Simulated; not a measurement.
# Bi2Cu2Cl4S2, PBE: a self-consistent calculation at fixed positions

Program: an electronic-structure code (development build), plane waves with its own PAW datasets. The cell is a crystal's, with a point defect. It was generated, and needn't be a real material.

## Input

Lengths are in Å, energies in eV and positions fractional. Keys for the starting density, mixing and convergence are left out.

```yaml
crystal:
  lattice:
    - [4.026709, 0.013037, -0.0096]
    - [1.992356, -6.420131, 0.01271]
    - [0.020795, 0.023547, -8.664121]
  atoms:
    - { symbol: Bi, position: [0.322591, 0.384843, 0.752849] }
    - { symbol: Cu, position: [0.704624, 0.599063, 0.250375] }
    - { symbol: Cl, position: [0.347606, 0.294469, 0.442787] }
    - { symbol: Cl, position: [0.680068, 0.701117, 0.931523] }
    - { symbol: Cl, position: [0.653138, 0.695157, 0.563803] }
    - { symbol: Cl, position: [0.321358, 0.297288, 0.057225] }
    - { symbol: Cu, position: [0.017913, 0.986754, 0.495449] }
    - { symbol: Bi, position: [0.999132, 0.005112, 0.993892] }
    - { symbol: S, position: [0.926569, 0.12783, 0.743021] }
    - { symbol: S, position: [0.062716, 0.868455, 0.260982] }
kpoints:
  mp_grid: { grid: [5, 3, 2], shift: [0.5, 0.5, 0.5] }
magnetization:
  spin_polarized: false
scf:
  occupations: { method: cold, width: 0.0247 }
  lower_state_search: "off"
hamiltonian:
  pseudopotentials: { kind: paw }
  xc: pbe
basis:
  ecutwfc: 420
```

## Result

- Free energy: -44167.1072 eV per cell, -4416.7107 eV per atom (its zero depends on the PAW datasets)
- Energy extrapolated to zero smearing: -44167.1072 eV per cell
- Valence electrons: 108
- k-points at the start of the run: 15
- Spin: not polarised

Electrons near each atom are the smooth valence density's integral over a sphere (radii in Å: Bi 1.40, Cu 1.40, Cl 1.28, S 1.32). The spheres may overlap, only waves up to 11 Å⁻¹ are summed, and the values aren't ionic charges.

| Atom | Electrons |
|---|---|
| Bi 1 | 12.65 |
| Cu 2 | 17.94 |
| Cl 3 | 6.15 |
| Cl 4 | 6.19 |
| Cl 5 | 6.13 |
| Cl 6 | 6.22 |
| Cu 7 | 18.42 |
| Bi 8 | 12.89 |
| S 9 | 5.63 |
| S 10 | 5.41 |

Long-wave Fourier components of the smooth valence density, as its integral over the cell times exp(-iG·r), in electrons:

| h k l | d, Å | Re | Im |
|---|---|---|---|
| 0 0 1 | 8.664 | -5.41 | -4.16 |
| 0 1 0 | 6.426 | 6.07 | 3.20 |
| 0 1 -1 | 5.175 | -22.2 | -6.85 |
| 0 1 1 | 5.148 | 10.5 | 2.89 |
| 0 0 2 | 4.332 | 6.28 | 2.61 |
| 1 0 0 | 3.850 | 14.2 | 5.15 |
| 1 1 0 | 3.835 | 12.2 | -6.31 |
| 0 1 -2 | 3.601 | 36.3 | -4.36 |
| 0 1 2 | 3.583 | 35.4 | -1.36 |
| 1 0 1 | 3.526 | 9.14 | 1.55 |
| 1 1 1 | 3.511 | -23.8 | 3.04 |
| 1 0 -1 | 3.510 | -20.1 | 1.58 |
| 1 1 -1 | 3.503 | 8.34 | -1.99 |
| 0 2 0 | 3.213 | 16.0 | -4.52 |

This state isn't known to be the ground state.
